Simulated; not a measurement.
# Ti2Rh6, a composed functional +U: a self-consistent calculation at fixed positions

Program: an electronic-structure code (development build), plane waves with its own PAW datasets. The cell is a slab in vacuum. It was generated, and needn't be a real material.

## Input

Lengths are in Å, energies in eV and positions fractional. Keys for the starting density, mixing and convergence are left out.

```yaml
crystal:
  lattice:
    - [3.923438, 0.0, 0.0]
    - [0.116231, -4.013184, 0.0]
    - [0.0, 0.0, 23.00252752]
  atoms:
    - { symbol: Ti, position: [0.023876, 0.013132, 0.46226523] }
    - { symbol: Ti, position: [0.898948, 0.035896, 0.63047539] }
    - { symbol: Rh, position: [0.966801, 0.543153, 0.36952461] }
    - { symbol: Rh, position: [0.965004, 0.483297, 0.55034026] }
    - { symbol: Rh, position: [0.543649, 0.508531, 0.44745947] }
    - { symbol: Rh, position: [0.508163, 0.508247, 0.6197165] }
    - { symbol: Rh, position: [0.550318, 0.989348, 0.38072147] }
    - { symbol: Rh, position: [0.507104, 0.014258, 0.53196385] }
kpoints:
  mp_grid: { grid: [5, 5, 1], shift: [0.5, 0.5, 0.0] }
magnetization:
  spin_polarized: false
scf:
  occupations: { method: gaussian, width: 0.0134 }
  lower_state_search: "off"
hamiltonian:
  pseudopotentials: { kind: paw }
  xc: { exchange: r2scan, correlation: pbesol }
  hubbard:
    projectors: all-electron-ortho-atomic
    sites: [{ species: Rh, l: d, u_eff: 3.26 }]
efield:
  axis: 3
  dipole_correction: true
basis:
  ecutwfc: 500
```

## Result

- Free energy: -43539.8362 eV per cell, -5442.4795 eV per atom (its zero depends on the PAW datasets)
- Energy extrapolated to zero smearing: -43539.8357 eV per cell
- Valence electrons: 126
- k-points at the start of the run: 13
- Spin: not polarised

Electrons near each atom are the smooth valence density's integral over a sphere (radii in Å: Ti 1.40, Rh 1.40). The spheres may overlap, only waves up to 11 Å⁻¹ are summed, and the values aren't ionic charges.

| Atom | Electrons |
|---|---|
| Ti 1 | 10.86 |
| Ti 2 | 10.68 |
| Rh 3 | 16.25 |
| Rh 4 | 16.46 |
| Rh 5 | 16.49 |
| Rh 6 | 16.44 |
| Rh 7 | 16.39 |
| Rh 8 | 16.42 |

Eigenvalues of the Hubbard occupation matrices (for one spin):

- Rh 3 4d: 0.67 0.77 0.88 0.94 0.95
- Rh 4 4d: 0.77 0.80 0.86 0.87 0.91
- Rh 5 4d: 0.72 0.74 0.86 0.91 0.94
- Rh 6 4d: 0.81 0.83 0.85 0.87 0.92
- Rh 7 4d: 0.72 0.74 0.90 0.92 0.94
- Rh 8 4d: 0.78 0.80 0.86 0.87 0.91

Long-wave Fourier components of the smooth valence density, as its integral over the cell times exp(-iG·r), in electrons:

| h k l | d, Å | Re | Im |
|---|---|---|---|
| 0 0 1 | 23.003 | -104 | -3.27 |
| 0 0 2 | 11.501 | 52.0 | 4.10 |
| 0 0 3 | 7.668 | 1.38 | -1.64 |
| 0 0 4 | 5.751 | -29.9 | -2.77 |
| 0 0 5 | 4.601 | 26.5 | 6.60 |
| 0 1 0 | 4.013 | -8.47 | 0.48 |
| 0 1 1 | 3.954 | 11.0 | -1.51 |
| 0 1 -1 | 3.954 | 1.42 | 2.18 |
| 1 0 0 | 3.922 | -9.92 | 18.1 |
| 1 0 1 | 3.866 | 9.44 | -15.4 |
| 1 0 -1 | 3.866 | 8.83 | -12.6 |
| 0 0 6 | 3.834 | -4.52 | -7.88 |
| 0 1 2 | 3.789 | -7.38 | 1.41 |
| 0 1 -2 | 3.789 | 6.21 | -5.82 |

This state isn't known to be the ground state.
